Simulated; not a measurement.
# Ba2Ti2As2F2, revPBE: a self-consistent calculation at fixed positions

Program: an electronic-structure code (development build), plane waves with its own PAW datasets. The cell is a known structure type with other elements put in, at an estimated volume. It was generated, and needn't be a real material.

## Input

Lengths are in Å, energies in eV and positions fractional. Keys for the starting density, mixing and convergence are left out.

```yaml
crystal:
  lattice:
    - [4.25843947, 0.0, 0.0]
    - [0.0, 4.25843947, 0.0]
    - [0.0, 0.0, 9.68403737]
  atoms:
    - { symbol: Ba, position: [0.25, 0.25, 0.33343] }
    - { symbol: Ba, position: [0.75, 0.75, 0.66657] }
    - { symbol: Ti, position: [0.25, 0.75, 0.0], spin: 1, spin_axis: [-0.44685, -0.7265, 0.52204] }
    - { symbol: Ti, position: [0.75, 0.25, 0.0], spin: 1, spin_axis: [0.62559, -0.72576, 0.28619] }
    - { symbol: As, position: [0.75, 0.75, 0.1444] }
    - { symbol: As, position: [0.25, 0.25, 0.8556] }
    - { symbol: F, position: [0.25, 0.75, 0.5] }
    - { symbol: F, position: [0.75, 0.25, 0.5] }
kpoints:
  mp_grid: { grid: [4, 4, 2], shift: [0.0, 0.0, 0.0] }
magnetization:
  noncollinear: true
  spin_orbit: false
scf:
  occupations: { method: gaussian, width: 0.0362 }
hamiltonian:
  pseudopotentials: { kind: paw }
  xc: revpbe
basis:
  ecutwfc: 420
```

## Result

- Free energy: -28269.0851 eV per cell, -3533.6356 eV per atom (its zero depends on the PAW datasets)
- Energy extrapolated to zero smearing: -28269.0844 eV per cell
- Valence electrons: 88
- k-points at the start of the run: 12
- Spin: spinor wavefunctions
- Total spin moment of the cell: about (0.1, -0.8, 0.4) μB

Electrons near each atom are the smooth valence density's integral over a sphere (radii in Å: Ba 1.40, Ti 1.40, As 1.40, F 0.96). The spheres may overlap, only waves up to 11 Å⁻¹ are summed, and the values aren't ionic charges. The spin moments are the program's own, under a smooth weight round each atom that overlaps its neighbours', so an atom can show some of a neighbour's spin and they needn't add up to the total.

| Atom | Electrons | Spin moment (x, y, z), μB |
|---|---|---|
| Ba 1 | 7.38 | 0.00, -0.01, 0.00 |
| Ba 2 | 7.38 | 0.00, -0.01, 0.00 |
| Ti 3 | 11.00 | 0.03, -0.25, 0.14 |
| Ti 4 | 11.00 | 0.03, -0.25, 0.14 |
| As 5 | 14.35 | 0.00, -0.01, 0.00 |
| As 6 | 14.35 | 0.00, -0.01, 0.00 |
| F 7 | 6.71 | 0.00, 0.00, 0.00 |
| F 8 | 6.71 | 0.00, 0.00, 0.00 |

Long-wave Fourier components of the smooth valence density, as its integral over the cell times exp(-iG·r), in electrons:

| h k l | d, Å | Re | Im |
|---|---|---|---|
| 0 0 1 | 9.684 | 17.8 | 0.00 |
| 0 0 2 | 4.842 | 19.9 | 0.00 |
| 0 1 1 | 3.898 | 9.66 | 0.00 |
| 0 1 -1 | 3.898 | -9.66 | 0.00 |
| 1 0 1 | 3.898 | 9.66 | 0.00 |
| 1 0 -1 | 3.898 | -9.66 | 0.00 |
| 0 0 3 | 3.228 | -7.67 | 0.00 |
| 0 1 2 | 3.198 | 27.1 | 0.00 |
| 0 1 -2 | 3.198 | -27.1 | 0.00 |
| 1 0 2 | 3.198 | 27.1 | 0.00 |
| 1 0 -2 | 3.198 | -27.1 | 0.00 |
| 1 1 0 | 3.011 | -1.63 | 0.00 |
| 1 -1 0 | 3.011 | 1.63 | 0.00 |
| 1 1 1 | 2.875 | -5.72 | 0.00 |

This state isn't known to be the ground state.
